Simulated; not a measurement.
# Zn2S4Br4, r2SCAN: a self-consistent calculation at fixed positions

Program: an electronic-structure code (development build), plane waves with its own PAW datasets. The cell is a known structure type with other elements put in, at an estimated volume, with no exact symmetry. It was generated, and needn't be a real material.

## Input

Lengths are in Å, energies in eV and positions fractional. Keys for the starting density, mixing and convergence are left out.

```yaml
crystal:
  lattice:
    - [-0.01074512, -0.00414991, 5.98805547]
    - [7.14163189, -0.04241895, -0.01271297]
    - [3.53767273, 6.3648233, -3.00484192]
  atoms:
    - { symbol: Zn, position: [0.238818, 0.999926, 0.014808] }
    - { symbol: Zn, position: [0.727368, 0.986673, 0.00876] }
    - { symbol: S, position: [0.900237, 0.240832, 0.84207] }
    - { symbol: S, position: [0.120995, 0.736923, 0.188417] }
    - { symbol: S, position: [0.608728, 0.078842, 0.181154] }
    - { symbol: S, position: [0.415452, 0.963176, 0.795633] }
    - { symbol: Br, position: [0.137453, 0.184631, 0.321349] }
    - { symbol: Br, position: [0.87343, 0.818141, 0.699988] }
    - { symbol: Br, position: [0.34695, 0.477609, 0.695418] }
    - { symbol: Br, position: [0.621124, 0.516186, 0.30551] }
kpoints:
  mp_grid: { grid: [4, 3, 3], shift: [0.0, 0.5, 0.0] }
magnetization:
  spin_polarized: false
scf:
  occupations: { method: fermi_dirac }
  lower_state_search: "off"
hamiltonian:
  pseudopotentials: { kind: paw }
  xc: r2scan
basis:
  ecutwfc: 500
```

## Result

- Free energy: -21441.2739 eV per cell, -2144.1274 eV per atom (its zero depends on the PAW datasets)
- Energy extrapolated to zero smearing: -21441.0551 eV per cell
- Valence electrons: 76
- k-points at the start of the run: 19
- Spin: not polarised

Electrons near each atom are the smooth valence density's integral over a sphere (radii in Å: Zn 1.40, S 1.32, Br 1.40). The spheres may overlap, only waves up to 11 Å⁻¹ are summed, and the values aren't ionic charges.

| Atom | Electrons |
|---|---|
| Zn 1 | 11.82 |
| Zn 2 | 12.08 |
| S 3 | 5.15 |
| S 4 | 5.15 |
| S 5 | 5.20 |
| S 6 | 5.19 |
| Br 7 | 5.79 |
| Br 8 | 5.80 |
| Br 9 | 5.80 |
| Br 10 | 5.82 |

Long-wave Fourier components of the smooth valence density, as its integral over the cell times exp(-iG·r), in electrons:

| h k l | d, Å | Re | Im |
|---|---|---|---|
| 0 0 1 | 6.384 | 21.4 | -1.45 |
| 0 1 0 | 6.265 | 23.8 | -0.57 |
| 0 1 1 | 6.201 | 23.8 | 0.01 |
| 1 0 -1 | 5.424 | 0.04 | 0.86 |
| 1 0 0 | 5.418 | -0.95 | -0.87 |
| 1 -1 -1 | 4.596 | -3.59 | 0.07 |
| 1 1 0 | 4.580 | 0.56 | 1.53 |
| 1 -1 0 | 3.742 | 2.22 | 0.50 |
| 1 1 -1 | 3.737 | 2.28 | 2.08 |
| 1 -1 -2 | 3.719 | 0.07 | -0.85 |
| 1 1 1 | 3.706 | -4.17 | -1.52 |
| 0 1 -1 | 3.675 | 23.8 | 0.59 |
| 0 1 2 | 3.637 | 25.1 | -2.95 |
| 0 2 1 | 3.571 | 5.60 | 0.54 |

This state isn't known to be the ground state.
